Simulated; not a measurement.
# Al2Ce6, PBE: a self-consistent calculation at fixed positions

Program: an electronic-structure code (development build), plane waves with its own PAW datasets. The cell matches entry 1540060 of the Crystallography Open Database, at 0.978 times its volume per atom.

## Input

Lengths are in Å, energies in eV and positions fractional. Keys for the starting density, mixing and convergence are left out.

```yaml
crystal:
  lattice:
    - [6.991794, 0.0, 0.0]
    - [-3.495897, 6.055075, 0.0]
    - [0.0, 0.0, 5.411369]
  atoms:
    - { symbol: Al, position: [0.3333, 0.6667, 0.25] }
    - { symbol: Al, position: [0.6666, 0.3333, 0.75] }
    - { symbol: Ce, position: [0.8238, 0.6476, 0.25] }
    - { symbol: Ce, position: [0.1762, 0.8238, 0.75] }
    - { symbol: Ce, position: [0.3524, 0.1762, 0.25] }
    - { symbol: Ce, position: [0.1762, 0.3524, 0.75] }
    - { symbol: Ce, position: [0.8238, 0.1762, 0.25] }
    - { symbol: Ce, position: [0.6476, 0.8238, 0.75] }
kpoints:
  mp_grid: { grid: [3, 3, 4], shift: [0.0, 0.0, 0.0] }
magnetization:
  spin_polarized: false
scf:
  occupations: { method: fermi_dirac }
  lower_state_search: "off"
hamiltonian:
  pseudopotentials: { kind: paw }
  xc: pbe
basis:
  ecutwfc: 420
```

## Result

- Free energy: -40529.8630 eV per cell, -5066.2329 eV per atom (its zero depends on the PAW datasets)
- Energy extrapolated to zero smearing: -40529.3021 eV per cell
- Valence electrons: 78
- k-points at the start of the run: 12
- Spin: not polarised

Electrons near each atom are the smooth valence density's integral over a sphere (radii in Å: Al 1.40, Ce 1.40). The spheres may overlap, only waves up to 11 Å⁻¹ are summed, and the values aren't ionic charges.

| Atom | Electrons |
|---|---|
| Al 1 | 1.94 |
| Al 2 | 1.94 |
| Ce 3 | 9.43 |
| Ce 4 | 9.43 |
| Ce 5 | 9.43 |
| Ce 6 | 9.43 |
| Ce 7 | 9.43 |
| Ce 8 | 9.43 |

Long-wave Fourier components of the smooth valence density, as its integral over the cell times exp(-iG·r), in electrons:

| h k l | d, Å | Re | Im |
|---|---|---|---|
| 0 1 0 | 6.055 | 3.31 | 0.00 |
| 1 0 0 | 6.055 | 3.30 | 0.00 |
| 1 -1 0 | 6.055 | 3.30 | 0.00 |
| 0 1 1 | 4.035 | -11.3 | 0.00 |
| 0 1 -1 | 4.035 | 11.3 | 0.00 |
| 1 0 1 | 4.035 | 11.3 | 0.00 |
| 1 0 -1 | 4.035 | -11.3 | 0.00 |
| 1 -1 1 | 4.035 | -11.3 | 0.00 |
| 1 -1 -1 | 4.035 | 11.3 | 0.00 |
| 1 1 0 | 3.496 | -9.19 | 0.00 |
| 1 -2 0 | 3.496 | -9.19 | 0.00 |
| 2 -1 0 | 3.496 | -9.19 | 0.00 |
| 0 2 0 | 3.027 | -14.1 | 0.00 |
| 2 0 0 | 3.027 | -14.0 | 0.00 |

This state isn't known to be the ground state.
